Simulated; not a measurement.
# ErPt3, r2SCAN: a self-consistent calculation at fixed positions

Program: an electronic-structure code (development build), plane waves with its own PAW datasets. The cell matches entry 1524324 of the Crystallography Open Database, at 0.997 times its volume per atom.

## Input

Lengths are in Å, energies in eV and positions fractional. Keys for the starting density, mixing and convergence are left out.

```yaml
crystal:
  lattice:
    - [4.047877, 0.0, 0.0]
    - [0.0, 4.047877, 0.0]
    - [0.0, 0.0, 4.047877]
  atoms:
    - { symbol: Er, position: [0.0, 0.0, 0.0] }
    - { symbol: Pt, position: [0.0, 0.5, 0.5] }
    - { symbol: Pt, position: [0.5, 0.0, 0.5] }
    - { symbol: Pt, position: [0.5, 0.5, 0.0] }
kpoints:
  mp_grid: { grid: [5, 5, 5], shift: [0.0, 0.0, 0.0] }
magnetization:
  spin_polarized: false
scf:
  occupations: { method: fermi_dirac }
  lower_state_search: "off"
hamiltonian:
  pseudopotentials: { kind: paw }
  xc: r2scan
basis:
  ecutwfc: 500
```

## Result

- Free energy: -49710.6679 eV per cell, -12427.6670 eV per atom (its zero depends on the PAW datasets)
- Energy extrapolated to zero smearing: -49710.4461 eV per cell
- Valence electrons: 76
- k-points at the start of the run: 10
- Spin: not polarised

Electrons near each atom are the smooth valence density's integral over a sphere (radii in Å: Er 1.40, Pt 1.40). The spheres may overlap, only waves up to 11 Å⁻¹ are summed, and the values aren't ionic charges.

| Atom | Electrons |
|---|---|
| Er 1 | 20.26 |
| Pt 2 | 17.08 |
| Pt 3 | 17.08 |
| Pt 4 | 17.08 |

Long-wave Fourier components of the smooth valence density, as its integral over the cell times exp(-iG·r), in electrons:

| h k l | d, Å | Re | Im |
|---|---|---|---|
| 0 0 1 | 4.048 | 3.56 | 0.00 |
| 0 1 0 | 4.048 | 3.56 | 0.00 |
| 1 0 0 | 4.048 | 3.56 | 0.00 |
| 0 1 1 | 2.862 | 3.63 | 0.00 |
| 0 1 -1 | 2.862 | 3.63 | 0.00 |
| 1 0 1 | 2.862 | 3.63 | 0.00 |
| 1 0 -1 | 2.862 | 3.63 | 0.00 |
| 1 1 0 | 2.862 | 3.63 | 0.00 |
| 1 -1 0 | 2.862 | 3.63 | 0.00 |
| 1 1 1 | 2.337 | 36.4 | 0.00 |
| 1 1 -1 | 2.337 | 36.4 | 0.00 |
| 1 -1 1 | 2.337 | 36.4 | 0.00 |
| 1 -1 -1 | 2.337 | 36.4 | 0.00 |
| 0 0 2 | 2.024 | 29.8 | 0.00 |

A later search on this cell and these settings reached a state 14 meV per atom lower, so the state above isn't the ground state.
